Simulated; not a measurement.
# FeSnAg2S4, a composed functional: a self-consistent calculation at fixed positions

Program: an electronic-structure code (development build), plane waves with its own PAW datasets. The cell matches entry 1008963 of the Crystallography Open Database, at 0.972 times its volume per atom.

## Input

Lengths are in Å, energies in eV and positions fractional. Keys for the starting density, mixing and convergence are left out.

```yaml
crystal:
  lattice:
    - [0.0, 5.685078, 0.0]
    - [5.685078, 0.0, 0.0]
    - [2.842539, 2.842539, -5.427566]
  atoms:
    - { symbol: Fe, position: [0.0, 0.0, 0.0] }
    - { symbol: Sn, position: [0.5, 0.5, 0.0] }
    - { symbol: Ag, position: [0.25, 0.75, 0.5] }
    - { symbol: Ag, position: [0.75, 0.25, 0.5] }
    - { symbol: S, position: [0.377, 0.377, 0.736] }
    - { symbol: S, position: [0.623, 0.113, 0.264] }
    - { symbol: S, position: [0.887, 0.887, 0.736] }
    - { symbol: S, position: [0.113, 0.623, 0.264] }
kpoints:
  mp_grid: { grid: [4, 4, 4], shift: [0.0, 0.0, 0.0] }
magnetization:
  spin_polarized: false
scf:
  occupations: { method: gaussian, width: 0.239 }
  lower_state_search: "off"
hamiltonian:
  pseudopotentials: { kind: paw }
  xc: { exchange: pbe, correlation: lda }
basis:
  ecutwfc: 420
```

## Result

- Free energy: -29552.4340 eV per cell, -3694.0543 eV per atom (its zero depends on the PAW datasets)
- Energy extrapolated to zero smearing: -29552.2952 eV per cell
- Valence electrons: 92
- k-points at the start of the run: 13
- Spin: not polarised

Electrons near each atom are the smooth valence density's integral over a sphere (radii in Å: Fe 1.40, Sn 1.40, Ag 1.40, S 1.32). The spheres may overlap, only waves up to 11 Å⁻¹ are summed, and the values aren't ionic charges.

| Atom | Electrons |
|---|---|
| Fe 1 | 15.32 |
| Sn 2 | 12.26 |
| Ag 3 | 18.34 |
| Ag 4 | 18.34 |
| S 5 | 5.48 |
| S 6 | 5.48 |
| S 7 | 5.48 |
| S 8 | 5.48 |

Long-wave Fourier components of the smooth valence density, as its integral over the cell times exp(-iG·r), in electrons:

| h k l | d, Å | Re | Im |
|---|---|---|---|
| 0 0 1 | 5.428 | -9.10 | 0.00 |
| 0 1 0 | 5.036 | 3.29 | 0.00 |
| 0 1 1 | 5.036 | 3.29 | 0.00 |
| 1 0 0 | 5.036 | 3.29 | 0.00 |
| 1 0 1 | 5.036 | 3.29 | 0.00 |
| 1 1 1 | 4.020 | -6.97 | 0.00 |
| 1 -1 0 | 4.020 | -6.97 | 0.00 |
| 1 1 0 | 3.230 | 47.1 | 11.9 |
| 1 1 2 | 3.230 | 47.1 | -11.9 |
| 1 -1 1 | 3.230 | 47.1 | 11.9 |
| 1 -1 -1 | 3.230 | 47.1 | -11.9 |
| 0 1 2 | 3.053 | 3.07 | 0.00 |
| 0 1 -1 | 3.053 | 3.07 | 0.00 |
| 1 0 2 | 3.053 | 3.07 | 0.00 |

This state isn't known to be the ground state.
